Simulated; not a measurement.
# Re2F6, r2SCAN with spin-orbit coupling: a self-consistent calculation at fixed positions

Program: an electronic-structure code (development build), plane waves with its own PAW datasets. The cell is a known structure type with other elements put in, at an estimated volume. It was generated, and needn't be a real material.

## Input

Lengths are in Å, energies in eV and positions fractional. Keys for the starting density, mixing and convergence are left out.

```yaml
crystal:
  lattice:
    - [2.761434, 4.782943, 0.0]
    - [-2.761434, 4.782943, 0.0]
    - [0.0, 0.0, 5.10364]
  atoms:
    - { symbol: Re, position: [0.3333, 0.3334, 0.25], spin: 2, spin_axis: [0.0, 0.0, 1.0] }
    - { symbol: Re, position: [0.6666, 0.6667, 0.75], spin: 2, spin_axis: [0.0, 0.0, 1.0] }
    - { symbol: F, position: [0.3333, 0.6667, 0.0] }
    - { symbol: F, position: [0.3333, 0.0, 0.5] }
    - { symbol: F, position: [0.0, 0.3333, 0.0] }
    - { symbol: F, position: [0.6667, 0.3333, 0.5] }
    - { symbol: F, position: [0.6667, 0.0, 0.0] }
    - { symbol: F, position: [0.0, 0.6667, 0.5] }
kpoints:
  mp_grid: { grid: [4, 4, 4], shift: [0.0, 0.0, 0.5] }
magnetization:
  noncollinear: true
  spin_orbit: true
scf:
  occupations: { method: fermi_dirac }
hamiltonian:
  pseudopotentials: { kind: paw_fr }
  xc: r2scan
basis:
  ecutwfc: 500
```

## Result

- Free energy: -26564.5567 eV per cell, -3320.5696 eV per atom (its zero depends on the PAW datasets)
- Energy extrapolated to zero smearing: -26564.5195 eV per cell
- Valence electrons: 72
- k-points at the start of the run: 40
- Spin: spinor wavefunctions
- Total spin moment of the cell: about (0.0, 0.0, 7.5) μB

Electrons near each atom are the smooth valence density's integral over a sphere (radii in Å: Re 1.40, F 0.96). The spheres may overlap, only waves up to 11 Å⁻¹ are summed, and the values aren't ionic charges. The spin moments are the program's own, under a smooth weight round each atom that overlaps its neighbours', so an atom can show some of a neighbour's spin and they needn't add up to the total.

| Atom | Electrons | Spin moment (x, y, z), μB |
|---|---|---|
| Re 1 | 12.87 | 0.00, 0.00, 2.58 |
| Re 2 | 12.87 | 0.00, 0.00, 2.58 |
| F 3 | 6.67 | 0.00, 0.00, 0.25 |
| F 4 | 6.67 | 0.00, 0.00, 0.25 |
| F 5 | 6.67 | 0.00, 0.00, 0.25 |
| F 6 | 6.67 | 0.00, 0.00, 0.25 |
| F 7 | 6.67 | 0.00, 0.00, 0.25 |
| F 8 | 6.67 | 0.00, 0.00, 0.25 |

Long-wave Fourier components of the smooth valence density, as its integral over the cell times exp(-iG·r), in electrons:

| h k l | d, Å | Re | Im |
|---|---|---|---|
| 1 0 0 | 4.783 | -11.1 | 0.00 |
| 0 1 0 | 4.783 | -11.1 | 0.00 |
| 1 1 0 | 4.783 | -11.1 | 0.00 |
| 1 0 1 | 3.490 | -15.9 | 0.00 |
| 1 0 -1 | 3.490 | 15.9 | 0.01 |
| 0 1 1 | 3.490 | -15.9 | 0.00 |
| 0 1 -1 | 3.490 | 15.9 | -0.01 |
| 1 1 1 | 3.490 | 15.9 | 0.00 |
| 1 1 -1 | 3.490 | -15.9 | 0.00 |
| 1 -1 0 | 2.761 | -0.71 | 0.01 |
| 2 1 0 | 2.761 | -0.71 | 0.00 |
| 1 2 0 | 2.761 | -0.71 | 0.00 |
| 0 0 2 | 2.552 | 16.1 | 0.00 |
| 1 -1 1 | 2.429 | 0.00 | 24.8 |

This state isn't known to be the ground state.
